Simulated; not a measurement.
# Ca4Os4Pt4, a composed functional: a self-consistent calculation at fixed positions

Program: an electronic-structure code (development build), plane waves with its own PAW datasets. The cell is a known structure type with other elements put in, at an estimated volume. It was generated, and needn't be a real material.

## Input

Lengths are in Å, energies in eV and positions fractional. Keys for the starting density, mixing and convergence are left out.

```yaml
crystal:
  lattice:
    - [7.112751, 0.0, 0.0]
    - [0.0, 4.385074, 0.0]
    - [0.0, 0.0, 7.519675]
  atoms:
    - { symbol: Ca, position: [0.0088, 0.25, 0.6911] }
    - { symbol: Ca, position: [0.4912, 0.75, 0.1911] }
    - { symbol: Ca, position: [0.5088, 0.25, 0.8089] }
    - { symbol: Ca, position: [0.9912, 0.75, 0.3089] }
    - { symbol: Os, position: [0.1704, 0.25, 0.0788] }
    - { symbol: Os, position: [0.3296, 0.75, 0.5788] }
    - { symbol: Os, position: [0.6704, 0.25, 0.4212] }
    - { symbol: Os, position: [0.8296, 0.75, 0.9212] }
    - { symbol: Pt, position: [0.2983, 0.25, 0.4014] }
    - { symbol: Pt, position: [0.2017, 0.75, 0.9014] }
    - { symbol: Pt, position: [0.7983, 0.25, 0.0986] }
    - { symbol: Pt, position: [0.7017, 0.75, 0.5986] }
kpoints:
  mp_grid: { grid: [3, 4, 3], shift: [0.5, 0.5, 0.5] }
magnetization:
  spin_polarized: false
scf:
  occupations: { method: fermi_dirac }
  lower_state_search: "off"
hamiltonian:
  pseudopotentials: { kind: paw }
  xc:
    exchange: { pbe: { weight: 1.0, kappa: 0.57, mu: 0.227 } }
    correlation: lyp
basis:
  ecutwfc: 420
```

## Result

- Free energy: -102789.0594 eV per cell, -8565.7549 eV per atom (its zero depends on the PAW datasets)
- Energy extrapolated to zero smearing: -102788.7470 eV per cell
- Valence electrons: 176
- k-points at the start of the run: 8
- Spin: not polarised

Electrons near each atom are the smooth valence density's integral over a sphere (radii in Å: Ca 1.40, Os 1.40, Pt 1.40). The spheres may overlap, only waves up to 11 Å⁻¹ are summed, and the values aren't ionic charges.

| Atom | Electrons |
|---|---|
| Ca 1 | 8.61 |
| Ca 2 | 8.61 |
| Ca 3 | 8.61 |
| Ca 4 | 8.61 |
| Os 5 | 14.83 |
| Os 6 | 14.83 |
| Os 7 | 14.83 |
| Os 8 | 14.83 |
| Pt 9 | 17.17 |
| Pt 10 | 17.17 |
| Pt 11 | 17.17 |
| Pt 12 | 17.17 |

Long-wave Fourier components of the smooth valence density, as its integral over the cell times exp(-iG·r), in electrons:

| h k l | d, Å | Re | Im |
|---|---|---|---|
| 1 0 1 | 5.167 | 25.2 | 0.00 |
| 1 0 -1 | 5.167 | 25.2 | 0.00 |
| 0 1 1 | 3.788 | -26.2 | 0.00 |
| 0 1 -1 | 3.788 | 26.2 | 0.00 |
| 0 0 2 | 3.760 | 21.1 | 0.00 |
| 2 0 0 | 3.556 | -38.4 | 0.00 |
| 1 1 1 | 3.343 | 6.36 | 0.00 |
| 1 1 -1 | 3.343 | 6.36 | 0.00 |
| 1 -1 1 | 3.343 | -6.36 | 0.00 |
| 1 -1 -1 | 3.343 | -6.36 | 0.00 |
| 1 0 2 | 3.324 | 12.4 | 0.00 |
| 1 0 -2 | 3.324 | -12.4 | 0.00 |
| 2 0 1 | 3.215 | 2.17 | 0.00 |
| 2 0 -1 | 3.215 | -2.17 | 0.00 |

This state isn't known to be the ground state.
